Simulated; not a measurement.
# S16Zn4In8, PBE: a self-consistent calculation at fixed positions

Program: an electronic-structure code (development build), plane waves with its own PAW datasets. The cell is a slab in vacuum. It was generated, and needn't be a real material.

## Input

Lengths are in Å, energies in eV and positions fractional. Keys for the starting density, mixing and convergence are left out.

```yaml
crystal:
  lattice:
    - [3.812283, 0.0, 0.0]
    - [2.060081, -24.751064, 0.0]
    - [0.0, 0.0, 23.11470322]
  atoms:
    - { symbol: S, position: [0.659139, 0.219371, 0.46771512] }
    - { symbol: S, position: [0.229971, 0.187832, 0.60930023] }
    - { symbol: S, position: [0.27777, 0.104438, 0.49847321] }
    - { symbol: S, position: [0.786162, 0.072844, 0.62211554] }
    - { symbol: Zn, position: [0.054608, 0.516196, 0.48308331] }
    - { symbol: Zn, position: [0.579983, 0.486545, 0.61947808] }
    - { symbol: S, position: [0.436043, 0.717708, 0.49453798] }
    - { symbol: S, position: [0.938037, 0.693022, 0.63226869] }
    - { symbol: S, position: [0.434463, 0.629503, 0.36773131] }
    - { symbol: S, position: [0.031643, 0.601233, 0.48905052] }
    - { symbol: S, position: [0.425673, 0.856469, 0.42797441] }
    - { symbol: S, position: [0.90912, 0.842157, 0.5672858] }
    - { symbol: In, position: [0.631903, 0.321314, 0.48965076] }
    - { symbol: In, position: [0.186442, 0.289487, 0.62219487] }
    - { symbol: In, position: [0.037907, 0.66572, 0.43078476] }
    - { symbol: In, position: [0.501653, 0.637698, 0.57190809] }
    - { symbol: S, position: [0.121381, 0.49866, 0.39326613] }
    - { symbol: S, position: [0.514199, 0.464713, 0.5261171] }
    - { symbol: In, position: [0.860076, 0.836514, 0.37646919] }
    - { symbol: In, position: [0.378848, 0.808523, 0.52188849] }
    - { symbol: In, position: [0.213792, 0.172558, 0.41560142] }
    - { symbol: In, position: [0.775626, 0.14879, 0.5515913] }
    - { symbol: S, position: [0.128539, 0.353045, 0.44951937] }
    - { symbol: S, position: [0.631914, 0.322843, 0.59472163] }
    - { symbol: S, position: [0.87084, 0.985427, 0.42652247] }
    - { symbol: S, position: [0.342248, 0.964185, 0.54536738] }
    - { symbol: Zn, position: [0.287709, 0.005838, 0.46488607] }
    - { symbol: Zn, position: [0.779813, 0.986677, 0.602869] }
kpoints:
  mp_grid: { grid: [5, 1, 1], shift: [0.5, 0.5, 0.0] }
magnetization:
  spin_polarized: false
scf:
  occupations: { method: fermi_dirac, width: 0.0203 }
  lower_state_search: "off"
hamiltonian:
  pseudopotentials: { kind: paw }
  xc: pbe
efield:
  axis: 3
  dipole_correction: true
  amplitude: 0.05
basis:
  ecutwfc: 420
```

## Result

- Free energy: -72485.1008 eV per cell, -2588.7536 eV per atom (its zero depends on the PAW datasets)
- Energy extrapolated to zero smearing: -72485.0742 eV per cell
- Valence electrons: 248
- k-points at the start of the run: 3
- Spin: not polarised

Electrons near each atom are the smooth valence density's integral over a sphere (radii in Å: S 1.32, Zn 1.40, In 1.40). The spheres may overlap, only waves up to 11 Å⁻¹ are summed, and the values aren't ionic charges.

| Atom | Electrons |
|---|---|
| S 1 | 5.41 |
| S 2 | 5.31 |
| S 3 | 5.38 |
| S 4 | 5.23 |
| Zn 5 | 11.75 |
| Zn 6 | 10.98 |
| S 7 | 5.42 |
| S 8 | 5.02 |
| S 9 | 5.22 |
| S 10 | 5.71 |
| S 11 | 5.62 |
| S 12 | 5.41 |
| In 13 | 11.79 |
| In 14 | 11.89 |
| In 15 | 11.89 |
| In 16 | 11.25 |
| S 17 | 5.03 |
| S 18 | 5.26 |
| In 19 | 11.71 |
| In 20 | 11.80 |
| In 21 | 11.43 |
| In 22 | 11.61 |
| S 23 | 5.48 |
| S 24 | 5.81 |
| S 25 | 5.50 |
| S 26 | 5.39 |
| Zn 27 | 12.01 |
| Zn 28 | 11.33 |

Long-wave Fourier components of the smooth valence density, as its integral over the cell times exp(-iG·r), in electrons:

| h k l | d, Å | Re | Im |
|---|---|---|---|
| 0 1 0 | 24.751 | 3.42 | 0.74 |
| 0 0 1 | 23.115 | -215 | 13.6 |
| 0 1 1 | 16.893 | 13.2 | -1.74 |
| 0 1 -1 | 16.893 | -20.5 | 1.55 |
| 0 2 0 | 12.376 | -5.89 | -16.5 |
| 0 0 2 | 11.557 | 134 | -18.2 |
| 0 2 1 | 10.910 | 6.10 | 17.6 |
| 0 2 -1 | 10.910 | 2.39 | 11.6 |
| 0 1 2 | 10.472 | -18.7 | 0.64 |
| 0 1 -2 | 10.472 | 25.4 | -2.62 |
| 0 2 2 | 8.447 | -2.51 | -14.3 |
| 0 2 -2 | 8.447 | 1.26 | -5.42 |
| 0 3 0 | 8.250 | 1.38 | 13.9 |
| 0 3 1 | 7.770 | 1.19 | 1.23 |

This state isn't known to be the ground state.
